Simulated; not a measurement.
# Na2TeC2, B3LYP: a self-consistent calculation at fixed positions

Program: an electronic-structure code (development build), plane waves with its own PAW datasets. The cell is strained, with displaced atoms. It was generated, and needn't be a real material.

## Input

Lengths are in Å, energies in eV and positions fractional. Keys for the starting density, mixing and convergence are left out.

```yaml
crystal:
  lattice:
    - [-3.011054, 2.893016, 2.96054]
    - [2.926859, -2.974491, 2.95782]
    - [3.105799, 3.069236, -3.041997]
  atoms:
    - { symbol: Na, position: [0.741142, 0.270458, 0.505366] }
    - { symbol: Na, position: [0.27101, 0.712155, 0.454898] }
    - { symbol: Te, position: [0.558832, 0.531674, 0.00872] }
    - { symbol: C, position: [0.897645, 0.883555, 0.970145] }
    - { symbol: C, position: [0.114611, 0.121961, 0.013691] }
kpoints:
  mp_grid: { grid: [3, 3, 3], shift: [0, 0, 0] }
magnetization:
  spin_polarized: false
scf:
  occupations: { method: fermi_dirac, width: 0.0311 }
hamiltonian:
  pseudopotentials: { kind: paw }
  xc: b3lyp
basis:
  ecutwfc: 420
```

## Result

The hybrid ran on the mesh above. Its free energy and density were then corrected to a 4×4×4 mesh, by adding the change that a BLYP run showed between the two meshes.

- Free energy: -10477.5445 eV per cell, -2095.5089 eV per atom (its zero depends on the PAW datasets)
- Valence electrons: 42
- k-points at the start of the run: 14
- Spin: not polarised

Electrons near each atom are the smooth valence density's integral over a sphere (radii in Å: Na 1.40, Te 1.40, C 1.06). The spheres may overlap, only waves up to 11 Å⁻¹ are summed, and the values aren't ionic charges.

| Atom | Electrons |
|---|---|
| Na 1 | 8.17 |
| Na 2 | 8.18 |
| Te 3 | 14.18 |
| C 4 | 4.34 |
| C 5 | 4.24 |

Long-wave Fourier components of the smooth valence density, as its integral over the cell times exp(-iG·r), in electrons:

| h k l | d, Å | Re | Im |
|---|---|---|---|
| 0 0 1 | 4.305 | 3.74 | -2.19 |
| 1 0 -1 | 4.282 | -2.43 | 2.60 |
| 0 1 -1 | 4.255 | -6.42 | 1.29 |
| 1 -1 0 | 4.174 | 3.75 | -0.81 |
| 0 1 0 | 4.165 | -9.81 | 2.06 |
| 1 0 0 | 4.143 | -7.63 | 4.08 |
| 1 -1 -1 | 3.014 | 25.6 | -3.99 |
| 1 -1 1 | 2.979 | 26.7 | -1.47 |
| 1 1 -1 | 2.958 | -3.43 | -3.41 |
| 1 0 -2 | 2.510 | -8.78 | 2.91 |
| 0 1 -2 | 2.494 | -2.77 | 0.00 |
| 1 1 -2 | 2.483 | 20.2 | -6.50 |
| 0 1 1 | 2.440 | -1.04 | 2.70 |
| 2 -1 -1 | 2.435 | -9.38 | 4.72 |

This state isn't known to be the ground state.
